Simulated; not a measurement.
# RuO3La, PBEsol +U with spin-orbit coupling: a self-consistent calculation at fixed positions

Program: an electronic-structure code (development build), plane waves with its own PAW datasets. The cell is a known structure type with other elements put in, at an estimated volume. It was generated, and needn't be a real material.

## Input

Lengths are in Å, energies in eV and positions fractional. Keys for the starting density, mixing and convergence are left out.

```yaml
crystal:
  lattice:
    - [4.12261567, 0.0, 0.0]
    - [0.0, 4.12261567, 0.0]
    - [0.0, 0.0, 4.12261567]
  atoms:
    - { symbol: Ru, position: [0.0, 0.0, 0.0] }
    - { symbol: O, position: [0.5, 0.0, 0.0] }
    - { symbol: O, position: [0.0, 0.5, 0.0] }
    - { symbol: O, position: [0.0, 0.0, 0.5] }
    - { symbol: La, position: [0.5, 0.5, 0.5] }
kpoints:
  mp_grid: { grid: [5, 5, 5], shift: [0.0, 0.0, 0.0] }
magnetization:
  noncollinear: true
  spin_orbit: true
scf:
  occupations: { method: gaussian, width: 0.0718 }
hamiltonian:
  pseudopotentials: { kind: paw_fr }
  xc: pbesol
  hubbard:
    projectors: all-electron-ortho-atomic
    sites: [{ species: Ru, l: d, u_eff: 1.94 }]
basis:
  ecutwfc: 420
```

## Result

- Free energy: -13667.2735 eV per cell, -2733.4547 eV per atom (its zero depends on the PAW datasets)
- Energy extrapolated to zero smearing: -13667.2710 eV per cell
- Valence electrons: 45
- k-points at the start of the run: 10
- Spin: spinor wavefunctions, with every site's spin moment under 0.01 μB

Electrons near each atom are the smooth valence density's integral over a sphere (radii in Å: Ru 1.40, O 0.95, La 1.40). The spheres may overlap, only waves up to 11 Å⁻¹ are summed, and the values aren't ionic charges.

| Atom | Electrons |
|---|---|
| Ru 1 | 15.41 |
| O 2 | 5.61 |
| O 3 | 5.61 |
| O 4 | 5.61 |
| La 5 | 7.98 |

Eigenvalues of the Hubbard occupation matrices (spin and orbital together):

- Ru 1 4d: 0.34 0.34 0.34 0.34 0.74 0.74 0.93 0.93 0.93 0.93

Long-wave Fourier components of the smooth valence density, as its integral over the cell times exp(-iG·r), in electrons:

| h k l | d, Å | Re | Im |
|---|---|---|---|
| 0 0 1 | 4.123 | 11.1 | 0.00 |
| 0 1 0 | 4.123 | 11.1 | 0.00 |
| 1 0 0 | 4.123 | 11.1 | 0.00 |
| 0 1 1 | 2.915 | 8.67 | 0.00 |
| 0 1 -1 | 2.915 | 8.67 | 0.00 |
| 1 0 1 | 2.915 | 8.67 | 0.00 |
| 1 0 -1 | 2.915 | 8.67 | 0.00 |
| 1 1 0 | 2.915 | 8.67 | 0.00 |
| 1 -1 0 | 2.915 | 8.67 | 0.00 |
| 1 1 1 | 2.380 | -6.06 | 0.00 |
| 1 1 -1 | 2.380 | -6.06 | 0.00 |
| 1 -1 1 | 2.380 | -6.06 | 0.00 |
| 1 -1 -1 | 2.380 | -6.06 | 0.00 |
| 0 0 2 | 2.061 | 16.9 | 0.00 |

A later search on this cell and these settings reached a state 12 meV per atom lower, so the state above isn't the ground state.
